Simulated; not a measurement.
# Zn4Pd2O8, r2SCAN: a self-consistent calculation at fixed positions

Program: an electronic-structure code (development build), plane waves with its own PAW datasets. The cell matches entry 1541397 of the Crystallography Open Database, at 0.988 times its volume per atom.

## Input

Lengths are in Å, energies in eV and positions fractional. Keys for the starting density, mixing and convergence are left out.

```yaml
crystal:
  lattice:
    - [0.0, 4.237743, 4.237743]
    - [4.237743, 0.0, 4.237743]
    - [4.237743, 4.237743, 0.0]
  atoms:
    - { symbol: Zn, position: [0.5, 0.5, 0.5] }
    - { symbol: Zn, position: [0.0, 0.5, 0.5] }
    - { symbol: Zn, position: [0.5, 0.5, 0.0] }
    - { symbol: Zn, position: [0.5, 0.0, 0.5] }
    - { symbol: Pd, position: [0.875, 0.875, 0.875] }
    - { symbol: Pd, position: [0.125, 0.125, 0.125] }
    - { symbol: O, position: [0.25, 0.25, 0.25] }
    - { symbol: O, position: [0.25, 0.75, 0.75] }
    - { symbol: O, position: [0.25, 0.25, 0.75] }
    - { symbol: O, position: [0.75, 0.25, 0.75] }
    - { symbol: O, position: [0.75, 0.25, 0.25] }
    - { symbol: O, position: [0.75, 0.75, 0.75] }
    - { symbol: O, position: [0.25, 0.75, 0.25] }
    - { symbol: O, position: [0.75, 0.75, 0.25] }
kpoints:
  mp_grid: { grid: [4, 4, 4], shift: [0.0, 0.0, 0.0] }
magnetization:
  spin_polarized: false
scf:
  occupations: { method: fermi_dirac }
  lower_state_search: "off"
hamiltonian:
  pseudopotentials: { kind: paw }
  xc: r2scan
basis:
  ecutwfc: 500
```

## Result

- Free energy: -31811.0450 eV per cell, -2272.2175 eV per atom (its zero depends on the PAW datasets)
- Energy extrapolated to zero smearing: -31810.9467 eV per cell
- Valence electrons: 132
- k-points at the start of the run: 8
- Spin: not polarised

Electrons near each atom are the smooth valence density's integral over a sphere (radii in Å: Zn 1.40, Pd 1.40, O 0.95). The spheres may overlap, only waves up to 11 Å⁻¹ are summed, and the values aren't ionic charges.

| Atom | Electrons |
|---|---|
| Zn 1 | 11.49 |
| Zn 2 | 11.49 |
| Zn 3 | 11.49 |
| Zn 4 | 11.49 |
| Pd 5 | 18.38 |
| Pd 6 | 18.38 |
| O 7 | 5.73 |
| O 8 | 5.73 |
| O 9 | 5.73 |
| O 10 | 5.73 |
| O 11 | 5.73 |
| O 12 | 5.73 |
| O 13 | 5.73 |
| O 14 | 5.73 |

Long-wave Fourier components of the smooth valence density, as its integral over the cell times exp(-iG·r), in electrons:

| h k l | d, Å | Re | Im |
|---|---|---|---|
| 0 0 1 | 4.893 | 0.60 | 0.00 |
| 0 1 0 | 4.893 | 0.60 | 0.00 |
| 1 0 0 | 4.893 | 0.60 | 0.00 |
| 1 1 1 | 4.893 | -0.60 | 0.00 |
| 0 1 -1 | 2.997 | 22.7 | 0.00 |
| 1 0 -1 | 2.997 | 22.7 | 0.00 |
| 1 1 2 | 2.997 | -22.7 | 0.00 |
| 1 2 1 | 2.997 | -22.7 | 0.00 |
| 1 -1 0 | 2.997 | 22.7 | 0.00 |
| 2 1 1 | 2.997 | -22.7 | 0.00 |
| 0 1 2 | 2.555 | -29.5 | 0.00 |
| 0 2 1 | 2.555 | -29.5 | 0.00 |
| 1 0 2 | 2.555 | -29.5 | 0.00 |
| 1 1 -1 | 2.555 | 29.5 | 0.00 |

This state isn't known to be the ground state.
